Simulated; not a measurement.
# Ba2, LC-ωPBE: a self-consistent calculation at fixed positions

Program: an electronic-structure code (development build), plane waves with its own PAW datasets. The system is an isolated atom, molecule or cluster in a periodic box.

## Input

Lengths are in Å, energies in eV and positions fractional. Keys for the starting density, mixing and convergence are left out.

```yaml
crystal:
  lattice:
    - [13.71282, 0.0, 0.0]
    - [0.0, 13.71282, 0.0]
    - [0.0, 0.0, 13.71282]
  atoms:
    - { symbol: Ba, position: [0.5, 0.5, 0.366026593], spin: 2.0 }
    - { symbol: Ba, position: [0.5, 0.5, 0.633973407], spin: 2.0 }
kpoints:
  mp_grid: { grid: [1, 1, 1], shift: [0, 0, 0] }
magnetization:
  spin_polarized: true
scf:
  occupations: { method: fermi_dirac }
hamiltonian:
  pseudopotentials: { kind: paw }
  xc: lc_wpbe
basis:
  ecutwfc: 420
```

## Result

- Free energy: -11890.1469 eV per cell, -5945.0735 eV per atom (its zero depends on the PAW datasets)
- Energy extrapolated to zero smearing: -11890.1469 eV per cell
- Valence electrons: 20
- k-points at the start of the run: 1
- Spin: collinear
- Total spin moment of the cell: about 2.0 μB

Electrons near each atom are the smooth valence density's integral over a sphere (radii in Å: Ba 1.40). The spheres may overlap, only waves up to 11 Å⁻¹ are summed, and the values aren't ionic charges. The spin moments are the program's own, from other spheres that don't overlap.

| Atom | Electrons | Spin moment, μB |
|---|---|---|
| Ba 1 | 7.28 | 0.21 |
| Ba 2 | 7.36 | 0.48 |

Long-wave Fourier components of the smooth valence density, as its integral over the cell times exp(-iG·r), in electrons:

| h k l | d, Å | Re | Im |
|---|---|---|---|
| 0 0 1 | 13.713 | -12.7 | -0.35 |
| 0 1 0 | 13.713 | -18.6 | 0.00 |
| 1 0 0 | 13.713 | -18.6 | 0.00 |
| 0 1 1 | 9.696 | 11.8 | 0.24 |
| 0 1 -1 | 9.696 | 11.8 | -0.24 |
| 1 0 1 | 9.696 | 11.8 | 0.24 |
| 1 0 -1 | 9.696 | 11.8 | -0.24 |
| 1 1 0 | 9.696 | 17.4 | 0.00 |
| 1 -1 0 | 9.696 | 17.4 | 0.00 |
| 1 1 1 | 7.917 | -11.0 | -0.16 |
| 1 1 -1 | 7.917 | -11.0 | 0.16 |
| 1 -1 1 | 7.917 | -11.0 | -0.16 |
| 1 -1 -1 | 7.917 | -11.0 | 0.16 |
| 0 0 2 | 6.856 | -0.64 | -0.26 |

This state isn't known to be the ground state.
